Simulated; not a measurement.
# SnScNi2, PBE0: a self-consistent calculation at fixed positions

Program: an electronic-structure code (development build), plane waves with its own PAW datasets. The cell matches entry 1522180 of the Crystallography Open Database, at 0.993 times its volume per atom.

## Input

Lengths are in Å, energies in eV and positions fractional. Keys for the starting density, mixing and convergence are left out.

```yaml
crystal:
  lattice:
    - [0.0, 3.106593, 3.106593]
    - [3.106593, 0.0, 3.106593]
    - [3.106593, 3.106593, 0.0]
  atoms:
    - { symbol: Sn, position: [0.0, 0.0, 0.0] }
    - { symbol: Sc, position: [0.5, 0.5, 0.5] }
    - { symbol: Ni, position: [0.25, 0.25, 0.25] }
    - { symbol: Ni, position: [0.75, 0.75, 0.75] }
kpoints:
  mp_grid: { grid: [3, 3, 3], shift: [0, 0, 0] }
magnetization:
  spin_polarized: false
scf:
  occupations: { method: fermi_dirac }
hamiltonian:
  pseudopotentials: { kind: paw }
  xc: pbe0
basis:
  ecutwfc: 420
```

## Result

The hybrid ran on the mesh above. Its free energy and density were then corrected to a 5×5×5 mesh, by adding the change that a PBE run showed between the two meshes.

- Free energy: -19841.8028 eV per cell, -4960.4507 eV per atom (its zero depends on the PAW datasets)
- Valence electrons: 61
- k-points at the start of the run: 4
- Spin: not polarised

Electrons near each atom are the smooth valence density's integral over a sphere (radii in Å: Sn 1.40, Sc 1.40, Ni 1.38). The spheres may overlap, only waves up to 11 Å⁻¹ are summed, and the values aren't ionic charges.

| Atom | Electrons |
|---|---|
| Sn 1 | 12.40 |
| Sc 2 | 9.57 |
| Ni 3 | 17.84 |
| Ni 4 | 17.84 |

Long-wave Fourier components of the smooth valence density, as its integral over the cell times exp(-iG·r), in electrons:

| h k l | d, Å | Re | Im |
|---|---|---|---|
| 0 1 0 | 3.587 | 2.17 | 0.00 |
| 1 0 0 | 3.587 | 2.17 | 0.00 |
| 1 1 1 | 3.587 | 2.17 | 0.00 |
| 0 0 1 | 3.587 | 2.17 | 0.00 |
| 0 1 1 | 3.107 | -13.0 | 0.00 |
| 1 0 1 | 3.107 | -13.0 | 0.00 |
| 1 1 0 | 3.107 | -13.0 | 0.00 |
| 1 2 1 | 2.197 | 33.1 | 0.00 |
| 2 1 1 | 2.197 | 33.1 | 0.00 |
| 0 1 -1 | 2.197 | 33.1 | 0.00 |
| 1 0 -1 | 2.197 | 33.1 | 0.00 |
| 1 1 2 | 2.197 | 33.1 | 0.00 |
| 1 -1 0 | 2.197 | 33.1 | 0.00 |
| 0 1 2 | 1.873 | 1.09 | 0.00 |

This state isn't known to be the ground state.
